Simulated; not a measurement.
# K2IrBr6, a composed functional: a self-consistent calculation at fixed positions

Program: an electronic-structure code (development build), plane waves with its own PAW datasets. The cell is a known structure type with other elements put in, at an estimated volume. It was generated, and needn't be a real material.

## Input

Lengths are in Å, energies in eV and positions fractional. Keys for the starting density, mixing and convergence are left out.

```yaml
crystal:
  lattice:
    - [0.0, 5.235481, 5.235481]
    - [5.235481, 0.0, 5.235481]
    - [5.235481, 5.235481, 0.0]
  atoms:
    - { symbol: K, position: [0.25, 0.25, 0.25] }
    - { symbol: K, position: [0.75, 0.75, 0.75] }
    - { symbol: Ir, position: [0.0, 0.0, 0.0] }
    - { symbol: Br, position: [0.756, 0.244, 0.244] }
    - { symbol: Br, position: [0.244, 0.756, 0.244] }
    - { symbol: Br, position: [0.244, 0.756, 0.756] }
    - { symbol: Br, position: [0.756, 0.244, 0.756] }
    - { symbol: Br, position: [0.244, 0.244, 0.756] }
    - { symbol: Br, position: [0.756, 0.756, 0.244] }
kpoints:
  mp_grid: { grid: [3, 3, 3], shift: [0.0, 0.0, 0.0] }
magnetization:
  spin_polarized: false
scf:
  occupations: { method: fermi_dirac }
  lower_state_search: "off"
hamiltonian:
  pseudopotentials: { kind: paw }
  xc: { exchange: rpbe, correlation: lyp }
basis:
  ecutwfc: 420
```

## Result

- Free energy: -31766.3100 eV per cell, -3529.5900 eV per atom (its zero depends on the PAW datasets)
- Energy extrapolated to zero smearing: -31766.2018 eV per cell
- Valence electrons: 77
- k-points at the start of the run: 4
- Spin: not polarised

Electrons near each atom are the smooth valence density's integral over a sphere (radii in Å: K 1.40, Ir 1.40, Br 1.40). The spheres may overlap, only waves up to 11 Å⁻¹ are summed, and the values aren't ionic charges.

| Atom | Electrons |
|---|---|
| K 1 | 7.78 |
| K 2 | 7.78 |
| Ir 3 | 15.73 |
| Br 4 | 6.07 |
| Br 5 | 6.07 |
| Br 6 | 6.07 |
| Br 7 | 6.07 |
| Br 8 | 6.07 |
| Br 9 | 6.07 |

Long-wave Fourier components of the smooth valence density, as its integral over the cell times exp(-iG·r), in electrons:

| h k l | d, Å | Re | Im |
|---|---|---|---|
| 0 0 1 | 6.045 | 15.9 | 0.00 |
| 0 1 0 | 6.045 | 15.9 | 0.00 |
| 1 0 0 | 6.045 | 15.9 | 0.00 |
| 1 1 1 | 6.045 | 15.9 | 0.00 |
| 0 1 1 | 5.236 | 10.3 | 0.00 |
| 1 0 1 | 5.236 | 10.3 | 0.00 |
| 1 1 0 | 5.236 | 10.3 | 0.00 |
| 1 2 1 | 3.702 | 15.5 | 0.00 |
| 2 1 1 | 3.702 | 15.5 | 0.00 |
| 0 1 -1 | 3.702 | 15.5 | 0.00 |
| 1 0 -1 | 3.702 | 15.5 | 0.00 |
| 1 1 2 | 3.702 | 15.5 | 0.00 |
| 1 -1 0 | 3.702 | 15.5 | 0.00 |
| 0 1 2 | 3.157 | 10.1 | 0.00 |

This state isn't known to be the ground state.
